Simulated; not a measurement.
# Al2B2N6, r2SCAN: a self-consistent calculation at fixed positions

Program: an electronic-structure code (development build), plane waves with its own PAW datasets. The cell is a known structure type with other elements put in, at an estimated volume. It was generated, and needn't be a real material.

## Input

Lengths are in Å, energies in eV and positions fractional. Keys for the starting density, mixing and convergence are left out.

```yaml
crystal:
  lattice:
    - [4.585758, 0.0, 0.0]
    - [-2.292879, 3.971389, 0.0]
    - [-2.292879, 1.323796, 4.706849]
  atoms:
    - { symbol: Al, position: [0.0, 0.0, 0.0] }
    - { symbol: Al, position: [0.5, 0.5, 0.5] }
    - { symbol: B, position: [0.25, 0.75, 0.75] }
    - { symbol: B, position: [0.75, 0.25, 0.25] }
    - { symbol: "N", position: [0.94095, 0.75, 0.75] }
    - { symbol: "N", position: [0.25, 0.44095, 0.75] }
    - { symbol: "N", position: [0.55905, 0.05905, 0.75] }
    - { symbol: "N", position: [0.05905, 0.25, 0.25] }
    - { symbol: "N", position: [0.75, 0.55905, 0.25] }
    - { symbol: "N", position: [0.44095, 0.94095, 0.25] }
kpoints:
  mp_grid: { grid: [5, 5, 4], shift: [0.0, 0.0, 0.0] }
magnetization:
  spin_polarized: false
scf:
  occupations: { method: fermi_dirac }
  lower_state_search: "off"
hamiltonian:
  pseudopotentials: { kind: paw }
  xc: r2scan
basis:
  ecutwfc: 500
```

## Result

- Free energy: -3702.5273 eV per cell, -370.2527 eV per atom (its zero depends on the PAW datasets)
- Energy extrapolated to zero smearing: -3702.4184 eV per cell
- Valence electrons: 42
- k-points at the start of the run: 33
- Spin: not polarised

Electrons near each atom are the smooth valence density's integral over a sphere (radii in Å: Al 1.40, B 1.15, N 1.02). The spheres may overlap, only waves up to 11 Å⁻¹ are summed, and the values aren't ionic charges.

| Atom | Electrons |
|---|---|
| Al 1 | 3.41 |
| Al 2 | 3.41 |
| B 3 | 4.77 |
| B 4 | 4.77 |
| N 5 | 5.02 |
| N 6 | 5.02 |
| N 7 | 5.02 |
| N 8 | 5.02 |
| N 9 | 5.02 |
| N 10 | 5.02 |

Long-wave Fourier components of the smooth valence density, as its integral over the cell times exp(-iG·r), in electrons:

| h k l | d, Å | Re | Im |
|---|---|---|---|
| 0 1 1 | 3.461 | -3.45 | 0.00 |
| 1 0 -1 | 3.461 | -3.45 | 0.00 |
| 1 -1 0 | 3.461 | -3.45 | 0.00 |
| 1 0 1 | 2.639 | 4.35 | 0.00 |
| 1 -1 -2 | 2.639 | 4.35 | 0.00 |
| 0 1 -1 | 2.639 | 4.35 | 0.00 |
| 0 0 2 | 2.353 | -17.7 | 0.00 |
| 2 -1 -1 | 2.293 | -5.98 | 0.00 |
| 1 1 0 | 2.293 | -5.98 | 0.00 |
| 1 -2 -1 | 2.293 | -5.98 | 0.00 |
| 1 1 -1 | 2.061 | 11.2 | 0.00 |
| 2 -1 0 | 2.061 | 11.2 | 0.00 |
| 2 -1 -2 | 2.061 | -11.2 | 0.00 |
| 1 1 1 | 2.061 | -11.2 | 0.00 |

This state isn't known to be the ground state.
